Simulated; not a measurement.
# NiS2, a composed functional: a self-consistent calculation at fixed positions

Program: an electronic-structure code (development build), plane waves with its own PAW datasets. The cell is a known structure type with other elements put in, at an estimated volume. It was generated, and needn't be a real material.

## Input

Lengths are in Å, energies in eV and positions fractional. Keys for the starting density, mixing and convergence are left out.

```yaml
crystal:
  lattice:
    - [1.691423, 2.929631, 0.0]
    - [-1.691423, 2.929631, 0.0]
    - [0.0, 0.0, 5.467602]
  atoms:
    - { symbol: Ni, position: [0.0, 0.0, 0.0], spin: 2.0 }
    - { symbol: S, position: [0.66667, 0.66666, 0.75], spin: 0.0 }
    - { symbol: S, position: [0.33333, 0.33334, 0.25], spin: 0.0 }
kpoints:
  mp_grid: { grid: [6, 6, 4], shift: [0, 0, 0] }
magnetization:
  spin_polarized: true
scf:
  occupations: { method: methfessel_paxton, width: 0.164 }
hamiltonian:
  pseudopotentials: { kind: paw }
  xc: { preset: r2scan0, exx: 0.204 }
basis:
  ecutwfc: 500
```

## Result

- Free energy: -7654.4403 eV per cell, -2551.4801 eV per atom (its zero depends on the PAW datasets)
- Energy extrapolated to zero smearing: -7654.4408 eV per cell
- Valence electrons: 30
- k-points at the start of the run: 24
- Spin: collinear
- Total spin moment of the cell: about 0.0 μB

Electrons near each atom are the smooth valence density's integral over a sphere (radii in Å: Ni 1.38, S 1.32). The spheres may overlap, only waves up to 11 Å⁻¹ are summed, and the values aren't ionic charges. The spin moments are the program's own, from other spheres that don't overlap.

| Atom | Electrons | Spin moment, μB |
|---|---|---|
| Ni 1 | 17.63 | 1.11 |
| S 2 | 5.17 | -0.41 |
| S 3 | 5.17 | -0.41 |

Long-wave Fourier components of the smooth valence density, as the integral over the cell of the density times exp(-iG·r), in electrons:

| h k l | d, Å | Re | Im |
|---|---|---|---|
| 0 0 1 | 5.468 | 16.3 | 0.00 |
| 0 1 0 | 2.930 | 10.9 | 0.00 |
| 1 0 0 | 2.930 | 10.9 | 0.00 |
| 1 1 0 | 2.930 | 10.9 | 0.00 |
| 0 0 2 | 2.734 | 8.60 | 0.00 |
| 1 1 1 | 2.582 | 15.7 | 0.00 |
| 1 1 -1 | 2.582 | 9.19 | 0.00 |
| 0 1 1 | 2.582 | 9.19 | 0.00 |
| 0 1 -1 | 2.582 | 15.7 | 0.00 |
| 1 0 1 | 2.582 | 9.19 | 0.00 |
| 1 0 -1 | 2.582 | 15.7 | 0.00 |
| 0 1 2 | 1.999 | 11.2 | 0.00 |
| 0 1 -2 | 1.999 | 11.2 | 0.00 |
| 1 0 2 | 1.999 | 11.2 | 0.00 |

This state isn't known to be the ground state.
